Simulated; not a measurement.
# CrCaF6, PBE +U: a self-consistent calculation at fixed positions

Program: an electronic-structure code (development build), plane waves with its own PAW datasets. The cell is strained, with displaced atoms. It was generated, and needn't be a real material.

## Input

Lengths are in Å, energies in eV and positions fractional. Keys for the starting density, mixing and convergence are left out.

```yaml
crystal:
  lattice:
    - [2.718322, 4.669112, 0.050311]
    - [-2.830082, 4.733636, 0.08259]
    - [0.008715, -3.06641, 4.882412]
  atoms:
    - { symbol: Cr, position: [0.999023, 0.990461, 0.983461], spin: -3.0 }
    - { symbol: Ca, position: [0.490428, 0.480322, 0.478583] }
    - { symbol: F, position: [0.229482, 0.620888, 0.784851] }
    - { symbol: F, position: [0.905275, 0.240154, 0.77188] }
    - { symbol: F, position: [0.615051, 0.913089, 0.746514] }
    - { symbol: F, position: [0.791364, 0.379729, 0.232044] }
    - { symbol: F, position: [0.054328, 0.80315, 0.220928] }
    - { symbol: F, position: [0.368231, 0.066877, 0.215618] }
kpoints:
  mp_grid: { grid: [4, 4, 4], shift: [0.0, 0.5, 0.0] }
magnetization:
  spin_polarized: true
scf:
  occupations: { method: methfessel_paxton, width: 0.0184 }
  lower_state_search: "off"
hamiltonian:
  pseudopotentials: { kind: paw }
  xc: pbe
  hubbard: { projectors: atomic, sites: [{ species: Cr, l: d, u_eff: 1.29 }] }
basis:
  ecutwfc: 420
```

## Result

- Free energy: -10050.1040 eV per cell, -1256.2630 eV per atom (its zero depends on the PAW datasets)
- Valence electrons: 66
- Spin: collinear
- Total spin moment of the cell: about -2.0 μB

Electrons near each atom are the smooth valence density's integral over a sphere (radii in Å: Cr 1.40, Ca 1.40, F 0.96). The spheres may overlap, only waves up to 11 Å⁻¹ are summed, and the values aren't ionic charges. The spin moments are the program's own, from other spheres that don't overlap.

| Atom | Electrons | Spin moment, μB |
|---|---|---|
| Cr 1 | 13.57 | -1.78 |
| Ca 2 | 8.35 | 0.00 |
| F 3 | 6.65 | 0.01 |
| F 4 | 6.66 | 0.02 |
| F 5 | 6.63 | 0.03 |
| F 6 | 6.64 | 0.03 |
| F 7 | 6.65 | 0.03 |
| F 8 | 6.66 | 0.01 |

Eigenvalues of the Hubbard occupation matrices (spin up; spin down):

- Cr 1 3d: 0.21 0.22 0.27 0.40 0.42; 0.45 0.49 0.50 0.97 0.97

Long-wave Fourier components of the smooth valence density, as its integral over the cell times exp(-iG·r), in electrons:

| h k l | d, Å | Re | Im |
|---|---|---|---|
| 0 0 1 | 4.925 | 9.35 | 0.26 |
| 0 1 0 | 4.620 | 8.36 | 0.12 |
| 1 0 0 | 4.510 | 8.43 | 0.49 |
| 1 1 -1 | 4.443 | 9.40 | -0.65 |
| 1 1 0 | 4.016 | 19.5 | -0.01 |
| 0 1 -1 | 3.997 | 19.4 | 1.26 |
| 1 0 -1 | 3.975 | 20.4 | -1.14 |
| 0 1 1 | 2.968 | 12.3 | 1.43 |
| 1 0 1 | 2.917 | 13.6 | -1.12 |
| 1 1 -2 | 2.866 | 13.3 | -2.60 |
| 1 -1 0 | 2.773 | -0.55 | -0.96 |
| 1 2 -1 | 2.755 | -2.18 | 2.49 |
| 2 1 -1 | 2.701 | 0.24 | -0.20 |
| 1 1 1 | 2.533 | 1.06 | -0.02 |

This state isn't known to be the ground state.
